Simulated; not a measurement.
# GdB6, PBE: a self-consistent calculation at fixed positions

Program: an electronic-structure code (development build), plane waves with its own PAW datasets. The cell is a known structure type with other elements put in, then strained and with its atoms displaced. It was generated, and needn't be a real material.

## Input

Lengths are in Å, energies in eV and positions fractional. Keys for the starting density, mixing and convergence are left out.

```yaml
crystal:
  lattice:
    - [4.286592, -0.056157, -0.077559]
    - [-0.056157, 4.214023, 0.015008]
    - [-0.077559, 0.015008, 4.134754]
  atoms:
    - { symbol: Gd, position: [0.981987, 0.995124, 0.983769] }
    - { symbol: B, position: [0.514613, 0.526429, 0.18837] }
    - { symbol: B, position: [0.464698, 0.54247, 0.785171] }
    - { symbol: B, position: [0.217188, 0.455827, 0.490721] }
    - { symbol: B, position: [0.806765, 0.499333, 0.501797] }
    - { symbol: B, position: [0.50901, 0.212999, 0.490146] }
    - { symbol: B, position: [0.511086, 0.796957, 0.546268] }
kpoints:
  mp_grid: { grid: [4, 4, 4], shift: [0.5, 0.5, 0.5] }
magnetization:
  spin_polarized: true
scf:
  occupations: { method: methfessel_paxton, width: 0.0205 }
hamiltonian:
  pseudopotentials: { kind: paw }
  xc: pbe
basis:
  ecutwfc: 420
```

## Result

- Free energy: -10269.2139 eV per cell, -1467.0306 eV per atom (its zero depends on the PAW datasets)
- Energy extrapolated to zero smearing: -10269.2139 eV per cell
- Valence electrons: 36
- k-points at the start of the run: 32
- Spin: collinear
- Total spin moment of the cell: about 6.8 μB

Electrons near each atom are the smooth valence density's integral over a sphere (radii in Å: Gd 1.40, B 1.15). The spheres may overlap, only waves up to 11 Å⁻¹ are summed, and the values aren't ionic charges. The spin moments are the program's own, from other spheres that don't overlap.

| Atom | Electrons | Spin moment, μB |
|---|---|---|
| Gd 1 | 15.61 | 6.71 |
| B 2 | 3.36 | 0.00 |
| B 3 | 3.82 | 0.00 |
| B 4 | 3.54 | 0.00 |
| B 5 | 3.32 | -0.01 |
| B 6 | 3.48 | 0.00 |
| B 7 | 3.59 | 0.00 |

Long-wave Fourier components of the smooth valence density, as its integral over the cell times exp(-iG·r), in electrons:

| h k l | d, Å | Re | Im |
|---|---|---|---|
| 1 0 0 | 4.283 | 5.98 | 1.41 |
| 0 1 0 | 4.213 | 6.10 | 0.70 |
| 0 0 1 | 4.133 | 6.08 | 1.83 |
| 1 -1 0 | 3.044 | 12.1 | 1.87 |
| 1 0 -1 | 3.030 | 11.3 | 0.44 |
| 1 1 0 | 2.965 | 11.0 | 1.05 |
| 0 1 1 | 2.960 | 10.7 | 2.15 |
| 0 1 -1 | 2.941 | 12.0 | -0.17 |
| 1 0 1 | 2.921 | 11.3 | 1.63 |
| 1 -1 -1 | 2.487 | 10.9 | -0.02 |
| 1 1 -1 | 2.433 | 10.2 | 0.14 |
| 1 -1 1 | 2.416 | 8.86 | 1.54 |
| 1 1 1 | 2.386 | 10.0 | 1.92 |
| 2 0 0 | 2.142 | 8.60 | 1.84 |

This state isn't known to be the ground state.
